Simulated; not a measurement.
# P2CeNi2, PBE: a self-consistent calculation at fixed positions

Program: an electronic-structure code (development build), plane waves with its own PAW datasets. The cell is a known structure type with other elements put in, at an estimated volume. It was generated, and needn't be a real material.

## Input

Lengths are in Å, energies in eV and positions fractional. Keys for the starting density, mixing and convergence are left out.

```yaml
crystal:
  lattice:
    - [0.0, 4.012902, 0.0]
    - [4.012902, 0.0, 0.0]
    - [2.006451, 2.006451, -4.823094]
  atoms:
    - { symbol: P, position: [0.376, 0.376, 0.248] }
    - { symbol: P, position: [0.624, 0.624, 0.752] }
    - { symbol: Ce, position: [0.0, 0.0, 0.0] }
    - { symbol: Ni, position: [0.75, 0.25, 0.5] }
    - { symbol: Ni, position: [0.25, 0.75, 0.5] }
kpoints:
  mp_grid: { grid: [5, 5, 4], shift: [0.0, 0.0, 0.0] }
magnetization:
  spin_polarized: false
scf:
  occupations: { method: gaussian, width: 0.2007 }
  lower_state_search: "off"
hamiltonian:
  pseudopotentials: { kind: paw }
  xc: pbe
basis:
  ecutwfc: 420
```

## Result

- Free energy: -19771.4489 eV per cell, -3954.2898 eV per atom (its zero depends on the PAW datasets)
- Energy extrapolated to zero smearing: -19771.3987 eV per cell
- Valence electrons: 58
- k-points at the start of the run: 33
- Spin: not polarised

Electrons near each atom are the smooth valence density's integral over a sphere (radii in Å: P 1.39, Ce 1.40, Ni 1.38). The spheres may overlap, only waves up to 11 Å⁻¹ are summed, and the values aren't ionic charges.

| Atom | Electrons |
|---|---|
| P 1 | 4.82 |
| P 2 | 4.82 |
| Ce 3 | 9.38 |
| Ni 4 | 17.86 |
| Ni 5 | 17.86 |

Long-wave Fourier components of the smooth valence density, as its integral over the cell times exp(-iG·r), in electrons:

| h k l | d, Å | Re | Im |
|---|---|---|---|
| 0 0 1 | 4.823 | -23.9 | 0.00 |
| 0 1 0 | 3.705 | 2.57 | 0.00 |
| 0 1 1 | 3.705 | 2.57 | 0.00 |
| 1 0 0 | 3.705 | 2.57 | 0.00 |
| 1 0 1 | 3.705 | 2.57 | 0.00 |
| 1 1 1 | 2.838 | -19.4 | 0.00 |
| 1 -1 0 | 2.838 | -19.4 | 0.00 |
| 0 1 2 | 2.509 | 4.65 | 0.00 |
| 0 1 -1 | 2.509 | 4.65 | 0.00 |
| 1 0 2 | 2.509 | 4.65 | 0.00 |
| 1 0 -1 | 2.509 | 4.65 | 0.00 |
| 1 1 0 | 2.446 | 27.3 | 0.00 |
| 1 1 2 | 2.446 | 27.3 | 0.00 |
| 1 -1 1 | 2.446 | 27.3 | 0.00 |

This state isn't known to be the ground state.
